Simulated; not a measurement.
# Se6Br2, a composed functional: a self-consistent calculation at fixed positions

Program: an electronic-structure code (development build), plane waves with its own PAW datasets. The cell is a known structure type with other elements put in, then strained and with its atoms displaced. It was generated, and needn't be a real material.

## Input

Lengths are in Å, energies in eV and positions fractional. Keys for the starting density, mixing and convergence are left out.

```yaml
crystal:
  lattice:
    - [3.174688, 4.419105, 0.011535]
    - [3.198376, -4.43634, -0.029201]
    - [0.022016, -0.036938, -7.904962]
  atoms:
    - { symbol: Se, position: [0.133849, 0.87114, 0.042954] }
    - { symbol: Se, position: [0.884598, 0.132113, 0.533354] }
    - { symbol: Se, position: [0.55733, 0.434452, 0.785493] }
    - { symbol: Se, position: [0.431374, 0.566512, 0.279588] }
    - { symbol: Se, position: [0.250617, 0.781498, 0.693118] }
    - { symbol: Se, position: [0.762787, 0.240318, 0.192008] }
    - { symbol: Br, position: [0.320042, 0.650481, 0.921081] }
    - { symbol: Br, position: [0.653516, 0.341208, 0.440786] }
kpoints:
  mp_grid: { grid: [2, 2, 2], shift: [0, 0, 0] }
magnetization:
  spin_polarized: false
scf:
  occupations: { method: fermi_dirac }
hamiltonian:
  pseudopotentials: { kind: paw }
  xc:
    exchange: pbe
    correlation: pbe
    exx: { coeff: 0.335, omega: 0.288 }
basis:
  ecutwfc: 420
```

## Result

The hybrid ran on the mesh above. Its free energy and density were then corrected to a 4×4×3 mesh, by adding the change that a PBE run showed between the two meshes.

- Free energy: -38382.9901 eV per cell, -4797.8738 eV per atom (its zero depends on the PAW datasets)
- Valence electrons: 110
- k-points at the start of the run: 8
- Spin: not polarised

Electrons near each atom are the smooth valence density's integral over a sphere (radii in Å: Se 1.40, Br 1.40). The spheres may overlap, only waves up to 11 Å⁻¹ are summed, and the values aren't ionic charges.

| Atom | Electrons |
|---|---|
| Se 1 | 15.17 |
| Se 2 | 15.15 |
| Se 3 | 14.94 |
| Se 4 | 14.87 |
| Se 5 | 15.20 |
| Se 6 | 14.90 |
| Br 7 | 7.07 |
| Br 8 | 6.74 |

Long-wave Fourier components of the smooth valence density, as its integral over the cell times exp(-iG·r), in electrons:

| h k l | d, Å | Re | Im |
|---|---|---|---|
| 0 0 1 | 7.905 | 0.09 | -0.28 |
| 0 1 0 | 5.186 | -8.61 | -0.49 |
| 1 0 0 | 5.160 | -9.90 | -2.48 |
| 1 -1 0 | 4.428 | -12.3 | -0.14 |
| 0 1 1 | 4.356 | -13.2 | 14.7 |
| 1 0 -1 | 4.322 | -13.7 | -11.9 |
| 1 0 1 | 4.319 | 12.5 | -15.0 |
| 0 1 -1 | 4.316 | 11.1 | 13.0 |
| 0 0 2 | 3.952 | -14.6 | -12.1 |
| 1 -1 -1 | 3.878 | -13.8 | -20.8 |
| 1 -1 1 | 3.848 | 11.6 | -19.5 |
| 1 1 0 | 3.187 | 72.2 | -2.56 |
| 0 1 2 | 3.159 | 28.5 | -20.7 |
| 1 0 -2 | 3.139 | 30.8 | 18.9 |

This state isn't known to be the ground state.
